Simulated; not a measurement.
# B2Co3Hf, PBEsol: a self-consistent calculation at fixed positions

Program: an electronic-structure code (development build), plane waves with its own PAW datasets. The cell is strained, with displaced atoms. It was generated, and needn't be a real material.

## Input

Lengths are in Å, energies in eV and positions fractional. Keys for the starting density, mixing and convergence are left out.

```yaml
crystal:
  lattice:
    - [2.427492, 4.328744, 0.116694]
    - [-2.41567, 4.321918, -0.088388]
    - [0.128642, 0.010251, 3.084889]
  atoms:
    - { symbol: B, position: [0.334086, 0.363848, 0.985848] }
    - { symbol: B, position: [0.686361, 0.641522, 0.008411] }
    - { symbol: Co, position: [0.48996, 0.533184, 0.467807] }
    - { symbol: Co, position: [0.486674, 0.026657, 0.549584] }
    - { symbol: Co, position: [0.984415, 0.518235, 0.528136] }
    - { symbol: Hf, position: [0.985264, 0.00102, 0.990382] }
kpoints:
  mp_grid: { grid: [4, 4, 6], shift: [0.0, 0.0, 0.5] }
magnetization:
  spin_polarized: false
scf:
  occupations: { method: fermi_dirac }
  lower_state_search: "off"
hamiltonian:
  pseudopotentials: { kind: paw }
  xc: pbesol
basis:
  ecutwfc: 420
```

## Result

- Free energy: -31185.3550 eV per cell, -5197.5592 eV per atom (its zero depends on the PAW datasets)
- Energy extrapolated to zero smearing: -31185.2986 eV per cell
- Valence electrons: 83
- k-points at the start of the run: 48
- Spin: not polarised

Electrons near each atom are the smooth valence density's integral over a sphere (radii in Å: B 1.15, Co 1.39, Hf 1.40). The spheres may overlap, only waves up to 11 Å⁻¹ are summed, and the values aren't ionic charges.

| Atom | Electrons |
|---|---|
| B 1 | 3.06 |
| B 2 | 3.16 |
| Co 3 | 17.56 |
| Co 4 | 17.35 |
| Co 5 | 17.55 |
| Hf 6 | 23.93 |

Long-wave Fourier components of the smooth valence density, as its integral over the cell times exp(-iG·r), in electrons:

| h k l | d, Å | Re | Im |
|---|---|---|---|
| 1 1 0 | 4.325 | 4.58 | 1.29 |
| 1 0 0 | 4.222 | 4.42 | 1.35 |
| 0 1 0 | 4.213 | 3.91 | 2.15 |
| 0 0 1 | 3.077 | -16.9 | 4.77 |
| 1 0 1 | 2.582 | 25.5 | 3.77 |
| 0 1 -1 | 2.572 | 24.7 | -6.57 |
| 1 1 1 | 2.515 | 24.4 | -5.03 |
| 1 1 -1 | 2.499 | 26.1 | 8.77 |
| 2 1 0 | 2.478 | 5.36 | 2.38 |
| 1 2 0 | 2.473 | 6.38 | 6.32 |
| 1 -1 0 | 2.415 | 5.39 | -0.84 |
| 0 1 1 | 2.406 | 25.4 | 2.66 |
| 1 0 -1 | 2.401 | 24.1 | 0.24 |
| 2 2 0 | 2.163 | 42.1 | -2.56 |

This state isn't known to be the ground state.
